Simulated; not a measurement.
# S2, PBE: a self-consistent calculation at fixed positions

Program: an electronic-structure code (development build), plane waves with its own PAW datasets. The system is an isolated atom, molecule or cluster in a periodic box.

## Input

Lengths are in Å, energies in eV and positions fractional. Keys for the starting density, mixing and convergence are left out.

```yaml
crystal:
  lattice:
    - [8.121389, 0.0, 0.0]
    - [0.0, 8.891016, 0.0]
    - [0.0, 0.0, 9.101766]
  atoms:
    - { symbol: S, position: [0.70604, 0.072752, 0.648774] }
    - { symbol: S, position: [0.768713, 0.328374, 0.774019] }
kpoints:
  mp_grid: { grid: [1, 1, 1], shift: [0.0, 0.0, 0.0] }
magnetization:
  spin_polarized: false
scf:
  occupations: { method: fermi_dirac }
  lower_state_search: "off"
hamiltonian:
  pseudopotentials: { kind: paw }
  xc: pbe
basis:
  ecutwfc: 420
```

## Result

- Free energy: -1800.1036 eV per cell, -900.0518 eV per atom (its zero depends on the PAW datasets)
- Energy extrapolated to zero smearing: -1799.9649 eV per cell
- Valence electrons: 12
- k-points at the start of the run: 1
- Spin: not polarised

Electrons near each atom are the smooth valence density's integral over a sphere (radii in Å: S 1.32). The spheres may overlap, only waves up to 11 Å⁻¹ are summed, and the values aren't ionic charges.

| Atom | Electrons |
|---|---|
| S 1 | 4.74 |
| S 2 | 4.74 |

Long-wave Fourier components of the smooth valence density, as its integral over the cell times exp(-iG·r), in electrons:

| h k l | d, Å | Re | Im |
|---|---|---|---|
| 0 0 1 | 9.102 | -2.41 | 9.74 |
| 0 1 0 | 8.891 | 2.32 | -7.23 |
| 1 0 0 | 8.121 | -0.82 | 10.3 |
| 0 1 1 | 6.360 | 3.17 | 1.96 |
| 0 1 -1 | 6.360 | -8.94 | -0.61 |
| 1 0 1 | 6.060 | -7.57 | -2.53 |
| 1 0 -1 | 6.060 | 9.24 | -1.52 |
| 1 1 0 | 5.996 | 4.87 | 2.00 |
| 1 -1 0 | 5.996 | -7.65 | 1.80 |
| 1 1 1 | 5.007 | -0.98 | 1.34 |
| 1 1 -1 | 5.007 | 1.04 | -7.03 |
| 1 -1 1 | 5.007 | 0.09 | -8.39 |
| 1 -1 -1 | 5.007 | 2.17 | 4.24 |
| 0 0 2 | 4.551 | -5.08 | -2.68 |

This state isn't known to be the ground state.
